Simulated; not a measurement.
# Tl4Pb2Hf2S8, PBE: a self-consistent calculation at fixed positions

Program: an electronic-structure code (development build), plane waves with its own PAW datasets. The cell is strained, with displaced atoms. It was generated, and needn't be a real material.

## Input

Lengths are in Å, energies in eV and positions fractional. Keys for the starting density, mixing and convergence are left out.

```yaml
crystal:
  lattice:
    - [-0.125027, 8.060405, -0.083631]
    - [7.6841, -4.14777, -0.185733]
    - [2.367944, 0.030752, -6.33535]
  atoms:
    - { symbol: Tl, position: [0.604111, 0.496795, 0.766018] }
    - { symbol: Tl, position: [0.117344, 0.53099, 0.740794] }
    - { symbol: Tl, position: [0.362748, 0.493785, 0.229479] }
    - { symbol: Tl, position: [0.8781, 0.488923, 0.289987] }
    - { symbol: Pb, position: [0.613713, 0.989619, 0.757071] }
    - { symbol: Pb, position: [0.381856, 0.001244, 0.239953] }
    - { symbol: Hf, position: [0.12486, 0.007771, 0.726937] }
    - { symbol: Hf, position: [0.86899, 0.007562, 0.242345] }
    - { symbol: S, position: [0.209716, 0.193796, 0.98834] }
    - { symbol: S, position: [0.001394, 0.806898, 0.504665] }
    - { symbol: S, position: [0.801089, 0.81162, 0.997622] }
    - { symbol: S, position: [0.004979, 0.192719, 0.509433] }
    - { symbol: S, position: [0.420568, 0.187672, 0.539662] }
    - { symbol: S, position: [0.210433, 0.769546, 0.960093] }
    - { symbol: S, position: [0.558594, 0.793932, 0.471812] }
    - { symbol: S, position: [0.763391, 0.213787, 0.058212] }
kpoints:
  mp_grid: { grid: [3, 3, 3], shift: [0.0, 0.0, 0.5] }
magnetization:
  spin_polarized: false
scf:
  occupations: { method: fermi_dirac }
  lower_state_search: "off"
hamiltonian:
  pseudopotentials: { kind: paw }
  xc: pbe
basis:
  ecutwfc: 420
```

## Result

- Free energy: -108261.0300 eV per cell, -6766.3144 eV per atom (its zero depends on the PAW datasets)
- Energy extrapolated to zero smearing: -108261.0294 eV per cell
- Valence electrons: 180
- k-points at the start of the run: 14
- Spin: not polarised

Electrons near each atom are the smooth valence density's integral over a sphere (radii in Å: Tl 1.40, Pb 1.40, Hf 1.40, S 1.32). The spheres may overlap, only waves up to 11 Å⁻¹ are summed, and the values aren't ionic charges.

| Atom | Electrons |
|---|---|
| Tl 1 | 11.20 |
| Tl 2 | 11.22 |
| Tl 3 | 11.19 |
| Tl 4 | 11.19 |
| Pb 5 | 11.89 |
| Pb 6 | 11.92 |
| Hf 7 | 24.31 |
| Hf 8 | 24.03 |
| S 9 | 5.38 |
| S 10 | 5.41 |
| S 11 | 5.39 |
| S 12 | 5.46 |
| S 13 | 5.58 |
| S 14 | 5.37 |
| S 15 | 5.42 |
| S 16 | 5.44 |

Long-wave Fourier components of the smooth valence density, as its integral over the cell times exp(-iG·r), in electrons:

| h k l | d, Å | Re | Im |
|---|---|---|---|
| 1 -1 0 | 7.109 | 19.0 | 1.72 |
| 0 1 0 | 7.056 | 39.3 | -0.60 |
| 1 0 0 | 6.888 | 20.7 | -1.90 |
| 0 0 1 | 6.261 | -2.11 | 0.90 |
| 0 1 1 | 5.926 | -5.92 | -0.04 |
| 1 0 1 | 5.188 | 17.6 | 1.42 |
| 1 -1 -1 | 5.157 | -23.1 | 0.80 |
| 1 -1 1 | 4.344 | 19.0 | 6.84 |
| 1 0 -1 | 4.225 | -23.0 | 1.91 |
| 1 -2 0 | 4.129 | 18.7 | 5.28 |
| 1 -2 -1 | 4.104 | -17.6 | -3.45 |
| 1 1 1 | 4.033 | 19.7 | 6.08 |
| 2 -1 0 | 4.028 | -7.91 | -1.58 |
| 1 1 0 | 3.999 | 13.7 | 1.38 |

This state isn't known to be the ground state.
